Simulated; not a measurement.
# I5PdRb2, r2SCAN: a self-consistent calculation at fixed positions

Program: an electronic-structure code (development build), plane waves with its own PAW datasets. The cell is a crystal's, with a point defect. It was generated, and needn't be a real material.

## Input

Lengths are in Å, energies in eV and positions fractional. Keys for the starting density, mixing and convergence are left out.

```yaml
crystal:
  lattice:
    - [-0.103998, 5.552287, 5.585694]
    - [5.735566, -0.235985, 5.717682]
    - [5.527493, 5.476201, -0.027912]
  atoms:
    - { symbol: I, position: [0.751643, 0.245387, 0.223648] }
    - { symbol: I, position: [0.254867, 0.774351, 0.220851] }
    - { symbol: I, position: [0.225006, 0.768346, 0.759679] }
    - { symbol: I, position: [0.775605, 0.231573, 0.75546] }
    - { symbol: I, position: [0.226077, 0.242062, 0.75638] }
    - { symbol: Pd, position: [0.0042, 0.999836, 0.005256] }
    - { symbol: Rb, position: [0.255231, 0.241509, 0.248634] }
    - { symbol: Rb, position: [0.759179, 0.746741, 0.744803] }
kpoints:
  mp_grid: { grid: [3, 3, 3], shift: [0.5, 0.0, 0.5] }
magnetization:
  spin_polarized: false
scf:
  occupations: { method: fermi_dirac }
  lower_state_search: "off"
hamiltonian:
  pseudopotentials: { kind: paw }
  xc: r2scan
basis:
  ecutwfc: 500
```

## Result

- Free energy: -51188.9782 eV per cell, -6398.6223 eV per atom (its zero depends on the PAW datasets)
- Energy extrapolated to zero smearing: -51188.9253 eV per cell
- Valence electrons: 121
- k-points at the start of the run: 14
- Spin: not polarised

Electrons near each atom are the smooth valence density's integral over a sphere (radii in Å: I 1.40, Pd 1.40, Rb 1.40). The spheres may overlap, only waves up to 11 Å⁻¹ are summed, and the values aren't ionic charges.

| Atom | Electrons |
|---|---|
| I 1 | 15.10 |
| I 2 | 15.11 |
| I 3 | 15.09 |
| I 4 | 15.09 |
| I 5 | 15.09 |
| Pd 6 | 17.28 |
| Rb 7 | 7.43 |
| Rb 8 | 7.44 |

Long-wave Fourier components of the smooth valence density, as its integral over the cell times exp(-iG·r), in electrons:

| h k l | d, Å | Re | Im |
|---|---|---|---|
| 0 1 0 | 6.757 | 23.6 | -15.4 |
| 1 0 0 | 6.551 | 23.1 | -15.4 |
| 0 0 1 | 6.435 | 23.2 | 14.9 |
| 1 1 1 | 6.391 | 22.4 | -15.6 |
| 0 1 1 | 5.676 | 16.7 | 0.20 |
| 1 1 0 | 5.663 | 45.4 | -5.53 |
| 1 0 1 | 5.624 | 16.4 | 5.21 |
| 1 -1 0 | 4.109 | -11.7 | -1.06 |
| 0 1 -1 | 4.047 | 13.2 | -0.55 |
| 1 2 1 | 4.044 | 12.9 | -5.30 |
| 1 0 -1 | 3.975 | 12.6 | -7.67 |
| 2 1 1 | 3.937 | 12.8 | 1.81 |
| 1 1 2 | 3.890 | -11.4 | -3.49 |
| 0 2 1 | 3.498 | 11.2 | -11.4 |

This state isn't known to be the ground state.
